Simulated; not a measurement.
# Zn2W2O12Sr4F, a composed functional: a self-consistent calculation at fixed positions

Program: an electronic-structure code (development build), plane waves with its own PAW datasets. The cell is a crystal's, with a point defect. It was generated, and needn't be a real material.

## Input

Lengths are in Å, energies in eV and positions fractional. Keys for the starting density, mixing and convergence are left out.

```yaml
crystal:
  lattice:
    - [-4.14965, 0.050817, 4.157805]
    - [4.061597, -0.014883, 4.069752]
    - [-0.0657, 7.954512, 0.035934]
  atoms:
    - { symbol: Zn, position: [0.002477, 0.993769, 0.502234] }
    - { symbol: Zn, position: [0.499303, 0.496804, 0.002039] }
    - { symbol: W, position: [0.004198, 0.009378, 0.99023] }
    - { symbol: W, position: [0.500256, 0.504509, 0.500944] }
    - { symbol: O, position: [0.227167, 0.769252, 0.501982] }
    - { symbol: O, position: [0.726394, 0.262081, 0.006233] }
    - { symbol: O, position: [0.999575, 0.990976, 0.273608] }
    - { symbol: O, position: [0.508012, 0.507493, 0.773799] }
    - { symbol: O, position: [0.284219, 0.724652, 0.000754] }
    - { symbol: O, position: [0.77769, 0.222861, 0.504906] }
    - { symbol: O, position: [0.002386, 0.999897, 0.720554] }
    - { symbol: O, position: [0.497016, 0.492096, 0.222894] }
    - { symbol: O, position: [0.269814, 0.279804, 0.991391] }
    - { symbol: O, position: [0.781384, 0.780055, 0.499314] }
    - { symbol: O, position: [0.221457, 0.217687, 0.493087] }
    - { symbol: O, position: [0.744446, 0.727572, 0.997701] }
    - { symbol: Sr, position: [0.994181, 0.499978, 0.249598] }
    - { symbol: Sr, position: [0.500441, 0.999664, 0.753723] }
    - { symbol: Sr, position: [0.988642, 0.50965, 0.753223] }
    - { symbol: Sr, position: [0.489198, 0.002196, 0.24022] }
    - { symbol: F, position: [0.943257, 0.292093, 0.512856] }
kpoints:
  mp_grid: { grid: [3, 3, 3], shift: [0.0, 0.0, 0.0] }
magnetization:
  spin_polarized: false
scf:
  occupations: { method: tetrahedron }
  lower_state_search: "off"
hamiltonian:
  pseudopotentials: { kind: paw }
  xc: { exchange: rpbe, correlation: pbe }
total_charge: 1
basis:
  ecutwfc: 420
```

## Result

- Free energy: -49286.6041 eV per cell, -2346.9811 eV per atom (its zero depends on the PAW datasets)
- Valence electrons: 170
- k-points at the start of the run: 14
- Spin: not polarised

Electrons near each atom are the smooth valence density's integral over a sphere (radii in Å: Zn 1.40, W 1.40, O 0.95, Sr 1.40, F 0.96). The spheres may overlap, only waves up to 11 Å⁻¹ are summed, and the values aren't ionic charges.

| Atom | Electrons |
|---|---|
| Zn 1 | 14.63 |
| Zn 2 | 13.59 |
| W 3 | 11.87 |
| W 4 | 11.88 |
| O 5 | 5.61 |
| O 6 | 5.61 |
| O 7 | 5.64 |
| O 8 | 5.63 |
| O 9 | 5.62 |
| O 10 | 7.08 |
| O 11 | 5.71 |
| O 12 | 5.65 |
| O 13 | 5.62 |
| O 14 | 5.63 |
| O 15 | 5.67 |
| O 16 | 5.60 |
| Sr 17 | 7.98 |
| Sr 18 | 7.97 |
| Sr 19 | 8.03 |
| Sr 20 | 7.96 |
| F 21 | 7.99 |

Long-wave Fourier components of the smooth valence density, as its integral over the cell times exp(-iG·r), in electrons:

| h k l | d, Å | Re | Im |
|---|---|---|---|
| 0 0 1 | 7.954 | -5.64 | 1.45 |
| 1 0 0 | 5.873 | 6.88 | 2.07 |
| 0 1 0 | 5.750 | -1.00 | -5.31 |
| 1 0 1 | 4.765 | -16.9 | -0.76 |
| 1 0 -1 | 4.685 | -14.8 | -3.11 |
| 0 1 -1 | 4.671 | -7.60 | 3.54 |
| 0 1 1 | 4.648 | -8.29 | 4.69 |
| 1 1 0 | 4.113 | 35.0 | -6.05 |
| 1 -1 0 | 4.104 | 31.5 | 3.26 |
| 0 0 2 | 3.977 | 40.0 | -0.94 |
| 1 -1 1 | 3.672 | 1.55 | -3.44 |
| 1 1 1 | 3.666 | -0.41 | 6.06 |
| 1 1 -1 | 3.641 | -2.61 | 5.19 |
| 1 -1 -1 | 3.624 | 3.05 | -4.27 |

This state isn't known to be the ground state.
